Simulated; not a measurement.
# Bi2O4Br2Sr2, B3LYP: a self-consistent calculation at fixed positions

Program: an electronic-structure code (development build), plane waves with its own PAW datasets. The cell is strained, with displaced atoms. It was generated, and needn't be a real material. It carries a charge of -1 e.

## Input

Lengths are in Å, energies in eV and positions fractional. Keys for the starting density, mixing and convergence are left out.

```yaml
crystal:
  lattice:
    - [5.744612, -0.009156, 0.025802]
    - [2.882485, -6.415494, 0.031506]
    - [-0.025258, 0.016381, -5.666307]
  atoms:
    - { symbol: Bi, position: [0.078043, 0.846388, 0.755746] }
    - { symbol: Bi, position: [0.925113, 0.159354, 0.248506] }
    - { symbol: O, position: [0.247182, 0.999685, 0.001034] }
    - { symbol: O, position: [0.750537, 0.004642, 0.504714] }
    - { symbol: O, position: [0.74629, 0.999506, 0.002231] }
    - { symbol: O, position: [0.24977, 0.996228, 0.493724] }
    - { symbol: Br, position: [0.743031, 0.507446, 0.74868] }
    - { symbol: Br, position: [0.254806, 0.489182, 0.249152] }
    - { symbol: Sr, position: [0.395003, 0.211109, 0.751701] }
    - { symbol: Sr, position: [0.604128, 0.7871, 0.252163] }
kpoints:
  mp_grid: { grid: [2, 2, 2], shift: [0, 0, 0] }
magnetization:
  spin_polarized: false
scf:
  occupations: { method: fermi_dirac }
hamiltonian:
  pseudopotentials: { kind: paw }
  xc: b3lyp
total_charge: -1
basis:
  ecutwfc: 420
```

## Result

The hybrid ran on the mesh above. Its free energy and density were then corrected to a 4×3×3 mesh, by adding the change that a BLYP run showed between the two meshes.

- Free energy: -39800.1877 eV per cell, -3980.0188 eV per atom (its zero depends on the PAW datasets)
- Valence electrons: 89
- k-points at the start of the run: 8
- Spin: not polarised

Electrons near each atom are the smooth valence density's integral over a sphere (radii in Å: Bi 1.40, O 0.95, Br 1.40, Sr 1.40). The spheres may overlap, only waves up to 11 Å⁻¹ are summed, and the values aren't ionic charges.

| Atom | Electrons |
|---|---|
| Bi 1 | 12.83 |
| Bi 2 | 12.81 |
| O 3 | 5.74 |
| O 4 | 5.72 |
| O 5 | 5.72 |
| O 6 | 5.73 |
| Br 7 | 6.17 |
| Br 8 | 6.17 |
| Sr 9 | 8.14 |
| Sr 10 | 8.14 |

Long-wave Fourier components of the smooth valence density, as the integral over the cell of the density times exp(-iG·r), in electrons:

| h k l | d, Å | Re | Im |
|---|---|---|---|
| 0 1 0 | 6.411 | 29.2 | -0.35 |
| 0 0 1 | 5.666 | 0.50 | -0.18 |
| 1 1 0 | 5.248 | 8.94 | -0.64 |
| 1 0 0 | 5.236 | 8.58 | -0.22 |
| 0 1 -1 | 4.258 | 5.68 | -0.09 |
| 0 1 1 | 4.233 | -5.14 | 0.34 |
| 1 1 -1 | 3.871 | 9.02 | -0.08 |
| 1 0 -1 | 3.857 | -7.41 | -0.14 |
| 1 0 1 | 3.834 | 8.10 | -0.39 |
| 1 1 1 | 3.830 | -8.85 | 0.61 |
| 1 2 0 | 3.434 | 6.87 | 0.02 |
| 1 -1 0 | 3.424 | 6.40 | 0.00 |
| 0 2 0 | 3.205 | 10.1 | 0.27 |
| 1 2 -1 | 2.950 | 29.0 | -0.17 |

This state isn't known to be the ground state.
